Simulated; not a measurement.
# La2Ga3Ti, PBE: a self-consistent calculation at fixed positions

Program: an electronic-structure code (development build), plane waves with its own PAW datasets. The cell is a crystal's, with a point defect. It was generated, and needn't be a real material.

## Input

Lengths are in Å, energies in eV and positions fractional. Keys for the starting density, mixing and convergence are left out.

```yaml
crystal:
  lattice:
    - [0.112333, 4.324587, 4.350504]
    - [4.16645, 0.200515, 4.262322]
    - [4.301908, 4.371863, 0.065057]
  atoms:
    - { symbol: La, position: [0.174224, 0.041018, 0.111515] }
    - { symbol: La, position: [0.866159, 0.882346, 0.838394] }
    - { symbol: Ga, position: [0.477876, 0.505868, 0.565548] }
    - { symbol: Ga, position: [0.972109, 0.50551, 0.519207] }
    - { symbol: Ti, position: [0.543036, 0.447936, 0.997769] }
    - { symbol: Ga, position: [0.567971, 0.903814, 0.533799] }
kpoints:
  mp_grid: { grid: [4, 4, 4], shift: [0.0, 0.5, 0.0] }
magnetization:
  spin_polarized: false
scf:
  occupations: { method: fermi_dirac }
  lower_state_search: "off"
hamiltonian:
  pseudopotentials: { kind: paw }
  xc: pbe
basis:
  ecutwfc: 420
```

## Result

- Free energy: -26350.2200 eV per cell, -4391.7033 eV per atom (its zero depends on the PAW datasets)
- Energy extrapolated to zero smearing: -26350.1183 eV per cell
- Valence electrons: 73
- k-points at the start of the run: 32
- Spin: not polarised

Electrons near each atom are the smooth valence density's integral over a sphere (radii in Å: La 1.40, Ga 1.40, Ti 1.40). The spheres may overlap, only waves up to 11 Å⁻¹ are summed, and the values aren't ionic charges.

| Atom | Electrons |
|---|---|
| La 1 | 8.23 |
| La 2 | 8.28 |
| Ga 3 | 11.98 |
| Ga 4 | 12.04 |
| Ti 5 | 10.68 |
| Ga 6 | 12.11 |

Long-wave Fourier components of the smooth valence density, as its integral over the cell times exp(-iG·r), in electrons:

| h k l | d, Å | Re | Im |
|---|---|---|---|
| 1 1 1 | 5.032 | 11.9 | 1.23 |
| 0 0 1 | 4.933 | -13.1 | 9.85 |
| 1 0 0 | 4.855 | -11.5 | 6.57 |
| 0 1 0 | 4.723 | -10.1 | 6.94 |
| 1 1 0 | 4.272 | -0.04 | -1.60 |
| 1 0 1 | 4.240 | -3.85 | -7.60 |
| 0 1 1 | 4.173 | 4.24 | -12.3 |
| 1 1 2 | 3.066 | -11.3 | -5.63 |
| 2 1 1 | 3.065 | -5.29 | 4.65 |
| 1 0 -1 | 2.995 | 8.58 | 0.08 |
| 1 2 1 | 2.974 | -5.83 | -4.49 |
| 0 1 -1 | 2.956 | 11.5 | -4.05 |
| 1 -1 0 | 2.890 | 7.30 | 1.08 |
| 2 1 2 | 2.623 | -18.3 | -1.09 |

This state isn't known to be the ground state.
